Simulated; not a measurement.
# EuRbO2, r2SCAN0: a self-consistent calculation at fixed positions

Program: an electronic-structure code (development build), plane waves with its own PAW datasets. The cell is strained, with displaced atoms. It was generated, and needn't be a real material.

## Input

Lengths are in Å, energies in eV and positions fractional. Keys for the starting density, mixing and convergence are left out.

```yaml
crystal:
  lattice:
    - [3.478598, 0.010208, 0.002563]
    - [-1.730458, 2.98934, 0.008044]
    - [-1.731681, 1.012669, 6.32895]
  atoms:
    - { symbol: Eu, position: [0.445024, 0.519271, 0.473466], spin: 7.0 }
    - { symbol: Rb, position: [0.028149, 0.040248, 0.02101] }
    - { symbol: O, position: [0.248932, 0.805505, 0.648029] }
    - { symbol: O, position: [0.811079, 0.304174, 0.336106] }
kpoints:
  mp_grid: { grid: [4, 4, 2], shift: [0, 0, 0] }
magnetization:
  spin_polarized: true
scf:
  occupations: { method: gaussian, width: 0.0249 }
hamiltonian:
  pseudopotentials: { kind: paw }
  xc: r2scan0
basis:
  ecutwfc: 500
```

## Result

The hybrid ran on the mesh above. Its free energy and density were then corrected to a 6×6×3 mesh, by adding the change that an r2SCAN run showed between the two meshes.

- Free energy: -13195.5781 eV per cell, -3298.8945 eV per atom (its zero depends on the PAW datasets)
- Valence electrons: 38
- k-points at the start of the run: 20
- Spin: collinear
- Total spin moment of the cell: about 6.0 μB

Electrons near each atom are the smooth valence density's integral over a sphere (radii in Å: Eu 1.40, Rb 1.40, O 0.95). The spheres may overlap, only waves up to 11 Å⁻¹ are summed, and the values aren't ionic charges. The spin moments are the program's own, from other spheres that don't overlap.

| Atom | Electrons | Spin moment, μB |
|---|---|---|
| Eu 1 | 15.20 | 5.72 |
| Rb 2 | 7.52 | 0.00 |
| O 3 | 5.76 | -0.04 |
| O 4 | 5.88 | -0.04 |

Long-wave Fourier components of the smooth valence density, as its integral over the cell times exp(-iG·r), in electrons:

| h k l | d, Å | Re | Im |
|---|---|---|---|
| 0 0 1 | 6.327 | -13.6 | -3.61 |
| 0 0 2 | 3.163 | 10.0 | 1.80 |
| 1 0 0 | 2.980 | -3.12 | -4.26 |
| 1 -1 -1 | 2.964 | -1.53 | -1.58 |
| 0 1 0 | 2.955 | -5.39 | 0.10 |
| 1 0 -1 | 2.870 | 4.91 | 3.41 |
| 0 1 1 | 2.861 | 5.61 | 1.14 |
| 1 -1 0 | 2.859 | 3.39 | 3.05 |
| 1 0 1 | 2.550 | 16.0 | 2.17 |
| 1 -1 -2 | 2.538 | 15.7 | 2.39 |
| 0 1 -1 | 2.525 | 17.2 | -5.32 |
| 0 1 2 | 2.358 | 1.87 | -4.62 |
| 1 0 -2 | 2.356 | 1.31 | -1.61 |
| 1 -1 1 | 2.352 | 1.99 | -3.44 |

This state isn't known to be the ground state.
